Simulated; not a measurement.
# NdI, BLYP: a self-consistent calculation at fixed positions

Program: an electronic-structure code (development build), plane waves with its own PAW datasets. The cell is a known structure type with other elements put in, at an estimated volume. It was generated, and needn't be a real material.

## Input

Lengths are in Å, energies in eV and positions fractional. Keys for the starting density, mixing and convergence are left out.

```yaml
crystal:
  lattice:
    - [4.561212, 0.0, 0.0]
    - [0.0, 4.561212, 0.0]
    - [0.0, 0.0, 4.561212]
  atoms:
    - { symbol: Nd, position: [0.5, 0.5, 0.5] }
    - { symbol: I, position: [0.0, 0.0, 0.0] }
kpoints:
  mp_grid: { grid: [4, 4, 4], shift: [0.0, 0.0, 0.0] }
magnetization:
  spin_polarized: false
scf:
  occupations: { method: fermi_dirac }
  lower_state_search: "off"
hamiltonian:
  pseudopotentials: { kind: paw }
  xc: blyp
basis:
  ecutwfc: 420
```

## Result

- Free energy: -14880.9076 eV per cell, -7440.4538 eV per atom (its zero depends on the PAW datasets)
- Energy extrapolated to zero smearing: -14880.5462 eV per cell
- Valence electrons: 31
- k-points at the start of the run: 10
- Spin: not polarised

Electrons near each atom are the smooth valence density's integral over a sphere (radii in Å: Nd 1.40, I 1.40). The spheres may overlap, only waves up to 11 Å⁻¹ are summed, and the values aren't ionic charges.

| Atom | Electrons |
|---|---|
| Nd 1 | 11.47 |
| I 2 | 15.05 |

Long-wave Fourier components of the smooth valence density, as its integral over the cell times exp(-iG·r), in electrons:

| h k l | d, Å | Re | Im |
|---|---|---|---|
| 0 0 1 | 4.561 | 3.72 | 0.00 |
| 0 1 0 | 4.561 | 3.72 | 0.00 |
| 1 0 0 | 4.561 | 3.72 | 0.00 |
| 0 1 1 | 3.225 | 17.9 | 0.00 |
| 0 1 -1 | 3.225 | 17.9 | 0.00 |
| 1 0 1 | 3.225 | 17.9 | 0.00 |
| 1 0 -1 | 3.225 | 17.9 | 0.00 |
| 1 1 0 | 3.225 | 17.9 | 0.00 |
| 1 -1 0 | 3.225 | 17.9 | 0.00 |
| 1 1 1 | 2.633 | 3.31 | 0.00 |
| 1 1 -1 | 2.633 | 3.31 | 0.00 |
| 1 -1 1 | 2.633 | 3.31 | 0.00 |
| 1 -1 -1 | 2.633 | 3.31 | 0.00 |
| 0 0 2 | 2.281 | 12.1 | 0.00 |

A later search on this cell and these settings reached a state 22 meV per atom lower, so the state above isn't the ground state.
